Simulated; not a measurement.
# O8Os2In2, a composed functional: a self-consistent calculation at fixed positions

Program: an electronic-structure code (development build), plane waves with its own PAW datasets. The cell is a known structure type with other elements put in, at an estimated volume. It was generated, and needn't be a real material.

## Input

Lengths are in Å, energies in eV and positions fractional. Keys for the starting density, mixing and convergence are left out.

```yaml
crystal:
  lattice:
    - [4.72779053, 0.0, 0.0]
    - [0.0, 5.65262761, 0.0]
    - [-0.12553891, 0.0, 5.04618977]
  atoms:
    - { symbol: O, position: [0.23977, 0.11908, 0.59863] }
    - { symbol: O, position: [0.76023, 0.11908, 0.90137] }
    - { symbol: O, position: [0.76023, 0.88092, 0.40137] }
    - { symbol: O, position: [0.23977, 0.88092, 0.09863] }
    - { symbol: O, position: [0.28482, 0.39701, 0.06319] }
    - { symbol: O, position: [0.71518, 0.39701, 0.43681] }
    - { symbol: O, position: [0.71518, 0.60299, 0.93681] }
    - { symbol: O, position: [0.28482, 0.60299, 0.56319] }
    - { symbol: Os, position: [0.5, 0.67397, 0.25] }
    - { symbol: Os, position: [0.5, 0.32603, 0.75] }
    - { symbol: In, position: [0.0, 0.17845, 0.25] }
    - { symbol: In, position: [0.0, 0.82155, 0.75] }
kpoints:
  mp_grid: { grid: [4, 3, 4], shift: [0.0, 0.0, 0.0] }
magnetization:
  spin_polarized: false
scf:
  occupations: { method: fermi_dirac }
  lower_state_search: "off"
hamiltonian:
  pseudopotentials: { kind: paw }
  xc: { exchange: r2scan, correlation: pbesol }
basis:
  ecutwfc: 500
```

## Result

- Free energy: -38617.1908 eV per cell, -3218.0992 eV per atom (its zero depends on the PAW datasets)
- Energy extrapolated to zero smearing: -38617.0374 eV per cell
- Valence electrons: 106
- k-points at the start of the run: 20
- Spin: not polarised

Electrons near each atom are the smooth valence density's integral over a sphere (radii in Å: O 0.95, Os 1.40, In 1.40). The spheres may overlap, only waves up to 11 Å⁻¹ are summed, and the values aren't ionic charges.

| Atom | Electrons |
|---|---|
| O 1 | 5.84 |
| O 2 | 5.84 |
| O 3 | 5.84 |
| O 4 | 5.84 |
| O 5 | 5.82 |
| O 6 | 5.82 |
| O 7 | 5.82 |
| O 8 | 5.82 |
| Os 9 | 15.66 |
| Os 10 | 15.66 |
| In 11 | 11.78 |
| In 12 | 11.78 |

Long-wave Fourier components of the smooth valence density, as its integral over the cell times exp(-iG·r), in electrons:

| h k l | d, Å | Re | Im |
|---|---|---|---|
| 0 1 0 | 5.653 | -4.19 | 0.00 |
| 1 0 0 | 4.726 | -7.83 | 0.00 |
| 0 1 1 | 3.764 | 6.34 | 0.00 |
| 0 1 -1 | 3.764 | -6.34 | 0.00 |
| 1 1 0 | 3.626 | 21.4 | 0.00 |
| 1 -1 0 | 3.626 | 21.4 | 0.00 |
| 1 1 -1 | 2.972 | 27.8 | 0.00 |
| 1 -1 -1 | 2.972 | -27.8 | 0.00 |
| 1 1 1 | 2.918 | -26.9 | 0.00 |
| 1 -1 1 | 2.918 | 26.9 | 0.00 |
| 0 2 0 | 2.826 | -12.6 | 0.00 |
| 0 0 2 | 2.523 | -11.3 | 0.00 |
| 0 2 1 | 2.466 | -6.77 | 0.00 |
| 0 2 -1 | 2.466 | 6.77 | 0.00 |

This state isn't known to be the ground state.
